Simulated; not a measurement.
# Ge4Ca8, PBE: a self-consistent calculation at fixed positions

Program: an electronic-structure code (development build), plane waves with its own PAW datasets. The cell is strained, with displaced atoms. It was generated, and needn't be a real material.

## Input

Lengths are in Å, energies in eV and positions fractional. Keys for the starting density, mixing and convergence are left out.

```yaml
crystal:
  lattice:
    - [8.14851, 4.772847, 0.039908]
    - [-2.674426, 4.700544, 0.016212]
    - [0.015428, 0.033284, 7.1829]
  atoms:
    - { symbol: Ge, position: [0.174729, 0.527051, 0.239187] }
    - { symbol: Ge, position: [0.68387, 0.976546, 0.28556] }
    - { symbol: Ge, position: [0.340091, 0.983761, 0.760045] }
    - { symbol: Ge, position: [0.834853, 0.535626, 0.797797] }
    - { symbol: Ca, position: [0.967166, 0.029194, 0.066512] }
    - { symbol: Ca, position: [0.495837, 0.522674, 0.065941] }
    - { symbol: Ca, position: [0.989785, 0.941441, 0.5937] }
    - { symbol: Ca, position: [0.506565, 0.549163, 0.561565] }
    - { symbol: Ca, position: [0.129282, 0.507081, 0.778795] }
    - { symbol: Ca, position: [0.65253, 0.946308, 0.782961] }
    - { symbol: Ca, position: [0.355639, 0.993789, 0.303638] }
    - { symbol: Ca, position: [0.851062, 0.48126, 0.279749] }
kpoints:
  mp_grid: { grid: [2, 4, 3], shift: [0.0, 0.0, 0.5] }
magnetization:
  spin_polarized: false
scf:
  occupations: { method: fermi_dirac, width: 0.045 }
  lower_state_search: "off"
hamiltonian:
  pseudopotentials: { kind: paw }
  xc: pbe
basis:
  ecutwfc: 420
```

## Result

- Free energy: -31719.1441 eV per cell, -2643.2620 eV per atom (its zero depends on the PAW datasets)
- Energy extrapolated to zero smearing: -31719.1404 eV per cell
- Valence electrons: 136
- k-points at the start of the run: 14
- Spin: not polarised

Electrons near each atom are the smooth valence density's integral over a sphere (radii in Å: Ge 1.40, Ca 1.40). The spheres may overlap, only waves up to 11 Å⁻¹ are summed, and the values aren't ionic charges.

| Atom | Electrons |
|---|---|
| Ge 1 | 12.71 |
| Ge 2 | 12.77 |
| Ge 3 | 12.73 |
| Ge 4 | 12.85 |
| Ca 5 | 8.40 |
| Ca 6 | 8.37 |
| Ca 7 | 8.42 |
| Ca 8 | 8.40 |
| Ca 9 | 8.43 |
| Ca 10 | 8.49 |
| Ca 11 | 8.40 |
| Ca 12 | 8.44 |

Long-wave Fourier components of the smooth valence density, as its integral over the cell times exp(-iG·r), in electrons:

| h k l | d, Å | Re | Im |
|---|---|---|---|
| 1 0 0 | 9.442 | 0.95 | 4.17 |
| 0 0 1 | 7.183 | 2.16 | 1.13 |
| 1 0 1 | 5.740 | 4.56 | 1.99 |
| 1 0 -1 | 5.694 | 4.25 | 0.05 |
| 0 1 0 | 5.408 | -0.31 | 15.3 |
| 2 0 0 | 4.721 | -3.70 | 6.38 |
| 1 1 0 | 4.718 | -14.0 | -0.57 |
| 1 -1 0 | 4.667 | -10.2 | 5.37 |
| 0 1 1 | 4.332 | -11.8 | -1.38 |
| 0 1 -1 | 4.308 | -0.52 | -5.04 |
| 2 0 1 | 3.960 | -10.4 | 7.41 |
| 1 1 1 | 3.960 | 16.7 | -6.19 |
| 2 0 -1 | 3.930 | 9.84 | -4.51 |
| 1 1 -1 | 3.927 | -16.9 | 5.05 |

This state isn't known to be the ground state.
